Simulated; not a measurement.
# Na2Au2O4, r2SCAN: a self-consistent calculation at fixed positions

Program: an electronic-structure code (development build), plane waves with its own PAW datasets. The cell is a slab in vacuum. It was generated, and needn't be a real material.

## Input

Lengths are in Å, energies in eV and positions fractional. Keys for the starting density, mixing and convergence are left out.

```yaml
crystal:
  lattice:
    - [8.22079, 0.0, 0.0]
    - [1.037032, -3.765256, 0.0]
    - [0.0, 0.0, 19.13357142]
  atoms:
    - { symbol: Na, position: [0.557761, 0.199513, 0.4731812] }
    - { symbol: Na, position: [0.932375, 0.511288, 0.52844995] }
    - { symbol: Au, position: [0.379796, 0.785063, 0.5450102] }
    - { symbol: Au, position: [0.106972, 0.937483, 0.45673034] }
    - { symbol: O, position: [0.879484, 0.052508, 0.44424534] }
    - { symbol: O, position: [0.359061, 0.817877, 0.44993901] }
    - { symbol: O, position: [0.611955, 0.660917, 0.55575466] }
    - { symbol: O, position: [0.119978, 0.921537, 0.55128679] }
kpoints:
  mp_grid: { grid: [3, 5, 1], shift: [0.5, 0.5, 0.0] }
magnetization:
  spin_polarized: false
scf:
  occupations: { method: cold, width: 0.0105 }
  lower_state_search: "off"
hamiltonian:
  pseudopotentials: { kind: paw }
  xc: r2scan
efield:
  axis: 3
  dipole_correction: true
  amplitude: -0.184
basis:
  ecutwfc: 500
```

## Result

- Free energy: -31568.7602 eV per cell, -3946.0950 eV per atom (its zero depends on the PAW datasets)
- Energy extrapolated to zero smearing: -31568.7602 eV per cell
- Valence electrons: 80
- k-points at the start of the run: 8
- Spin: not polarised

Electrons near each atom are the smooth valence density's integral over a sphere (radii in Å: Na 1.40, Au 1.40, O 0.95). The spheres may overlap, only waves up to 11 Å⁻¹ are summed, and the values aren't ionic charges.

| Atom | Electrons |
|---|---|
| Na 1 | 8.27 |
| Na 2 | 8.29 |
| Au 3 | 18.50 |
| Au 4 | 18.65 |
| O 5 | 5.64 |
| O 6 | 5.74 |
| O 7 | 5.62 |
| O 8 | 5.74 |

Long-wave Fourier components of the smooth valence density, as the integral over the cell of the density times exp(-iG·r), in electrons:

| h k l | d, Å | Re | Im |
|---|---|---|---|
| 0 0 1 | 19.134 | -76.1 | 0.36 |
| 0 0 2 | 9.567 | 65.1 | -0.62 |
| 1 0 0 | 7.926 | 1.09 | -16.9 |
| 1 0 1 | 7.322 | -0.79 | 11.0 |
| 1 0 -1 | 7.322 | -1.30 | 21.1 |
| 0 0 3 | 6.378 | -49.0 | 0.72 |
| 1 0 2 | 6.103 | 0.48 | -4.29 |
| 1 0 -2 | 6.103 | 1.37 | -22.5 |
| 1 0 3 | 4.969 | -0.22 | -1.86 |
| 1 0 -3 | 4.969 | -1.23 | 20.8 |
| 0 0 4 | 4.783 | 30.6 | -0.63 |
| 1 0 4 | 4.095 | 0.04 | 6.57 |
| 1 0 -4 | 4.095 | 0.91 | -16.6 |
| 2 0 0 | 3.963 | 14.7 | 0.94 |

This state isn't known to be the ground state.
